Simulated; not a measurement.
# H2OGa2, a composed functional: a self-consistent calculation at fixed positions

Program: an electronic-structure code (development build), plane waves with its own PAW datasets. The cell is a known structure type with other elements put in, at an estimated volume. It was generated, and needn't be a real material.

## Input

Lengths are in Å, energies in eV and positions fractional. Keys for the starting density, mixing and convergence are left out.

```yaml
crystal:
  lattice:
    - [1.952174, 3.381262, 0.0]
    - [-1.952174, 3.381262, 0.0]
    - [0.0, 0.0, 4.223776]
  atoms:
    - { symbol: H, position: [0.3333, 0.3334, 0.1232] }
    - { symbol: H, position: [0.6667, 0.6666, 0.8768] }
    - { symbol: O, position: [0.0, 0.0, 0.0] }
    - { symbol: Ga, position: [0.3333, 0.3334, 0.468] }
    - { symbol: Ga, position: [0.6667, 0.6666, 0.532] }
kpoints:
  mp_grid: { grid: [3, 3, 3], shift: [0, 0, 0] }
magnetization:
  spin_polarized: false
scf:
  occupations: { method: fermi_dirac }
hamiltonian:
  pseudopotentials: { kind: paw }
  xc:
    exchange: pbe
    correlation: pbe
    exx: { coeff: 0.455, omega: 0.232 }
basis:
  ecutwfc: 420
```

## Result

The hybrid ran on the mesh above. Its free energy and density were then corrected to a 5×5×4 mesh, by adding the change that a PBE run showed between the two meshes.

- Free energy: -8156.0598 eV per cell, -1631.2120 eV per atom (its zero depends on the PAW datasets)
- Valence electrons: 34
- k-points at the start of the run: 10
- Spin: not polarised

Electrons near each atom are the smooth valence density's integral over a sphere (radii in Å: H 0.66, O 0.95, Ga 1.40). The spheres may overlap, only waves up to 11 Å⁻¹ are summed, and the values aren't ionic charges.

| Atom | Electrons |
|---|---|
| H 1 | 0.63 |
| H 2 | 0.63 |
| O 3 | 5.28 |
| Ga 4 | 12.42 |
| Ga 5 | 12.42 |

Long-wave Fourier components of the smooth valence density, as its integral over the cell times exp(-iG·r), in electrons:

| h k l | d, Å | Re | Im |
|---|---|---|---|
| 0 0 1 | 4.224 | -14.2 | 0.00 |
| 0 1 0 | 3.381 | -5.53 | 0.00 |
| 1 0 0 | 3.381 | -5.52 | 0.00 |
| 1 1 0 | 3.381 | -5.52 | 0.00 |
| 0 1 1 | 2.640 | 8.18 | 0.00 |
| 0 1 -1 | 2.640 | 15.5 | 0.00 |
| 1 0 1 | 2.640 | 8.16 | 0.00 |
| 1 0 -1 | 2.640 | 15.5 | 0.00 |
| 1 1 1 | 2.640 | 15.5 | 0.00 |
| 1 1 -1 | 2.640 | 8.16 | 0.00 |
| 0 0 2 | 2.112 | 16.3 | 0.00 |
| 1 2 0 | 1.952 | 17.2 | 0.00 |
| 1 -1 0 | 1.952 | 17.2 | 0.00 |
| 2 1 0 | 1.952 | 17.2 | 0.00 |

This state isn't known to be the ground state.
